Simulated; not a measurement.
# RbS2, r2SCAN: a self-consistent calculation at fixed positions

Program: an electronic-structure code (development build), plane waves with its own PAW datasets. The cell is a crystal's, with a point defect. It was generated, and needn't be a real material.

## Input

Lengths are in Å, energies in eV and positions fractional. Keys for the starting density, mixing and convergence are left out.

```yaml
crystal:
  lattice:
    - [4.535313, 0.022148, -0.040299]
    - [-1.292082, 8.42898, 0.003144]
    - [1.569901, 1.104002, 4.062945]
  atoms:
    - { symbol: Rb, position: [0.516495, 0.52635, 0.940495] }
    - { symbol: S, position: [0.762221, 0.279594, 0.513248] }
    - { symbol: S, position: [0.139204, 0.740245, 0.483858] }
kpoints:
  mp_grid: { grid: [4, 3, 5], shift: [0.5, 0.0, 0.5] }
magnetization:
  spin_polarized: false
scf:
  occupations: { method: fermi_dirac, width: 0.0242 }
  lower_state_search: "off"
hamiltonian:
  pseudopotentials: { kind: paw }
  xc: r2scan
basis:
  ecutwfc: 500
```

## Result

- Free energy: -5086.4166 eV per cell, -1695.4722 eV per atom (its zero depends on the PAW datasets)
- Energy extrapolated to zero smearing: -5086.3974 eV per cell
- Valence electrons: 21
- k-points at the start of the run: 30
- Spin: not polarised

Electrons near each atom are the smooth valence density's integral over a sphere (radii in Å: Rb 1.40, S 1.32). The spheres may overlap, only waves up to 11 Å⁻¹ are summed, and the values aren't ionic charges.

| Atom | Electrons |
|---|---|
| Rb 1 | 7.48 |
| S 2 | 4.82 |
| S 3 | 4.87 |

Long-wave Fourier components of the smooth valence density, as its integral over the cell times exp(-iG·r), in electrons:

| h k l | d, Å | Re | Im |
|---|---|---|---|
| 0 1 0 | 8.148 | -8.98 | 1.37 |
| 1 0 0 | 4.147 | -2.87 | 1.48 |
| 1 -1 0 | 4.096 | -1.14 | -2.30 |
| 0 1 1 | 4.095 | -3.87 | -1.30 |
| 0 0 1 | 4.078 | -2.25 | 1.99 |
| 0 2 0 | 4.074 | -1.95 | -0.93 |
| 1 0 1 | 3.697 | -8.05 | -2.38 |
| 1 1 1 | 3.405 | -0.08 | -0.78 |
| 1 1 0 | 3.394 | 9.82 | 0.05 |
| 0 2 1 | 3.348 | 10.4 | -0.45 |
| 1 -1 1 | 3.329 | 9.45 | 4.07 |
| 0 1 -1 | 3.319 | -3.74 | 2.37 |
| 1 -2 0 | 3.311 | -5.21 | -1.33 |
| 1 2 1 | 2.779 | -0.79 | 0.81 |

This state isn't known to be the ground state.
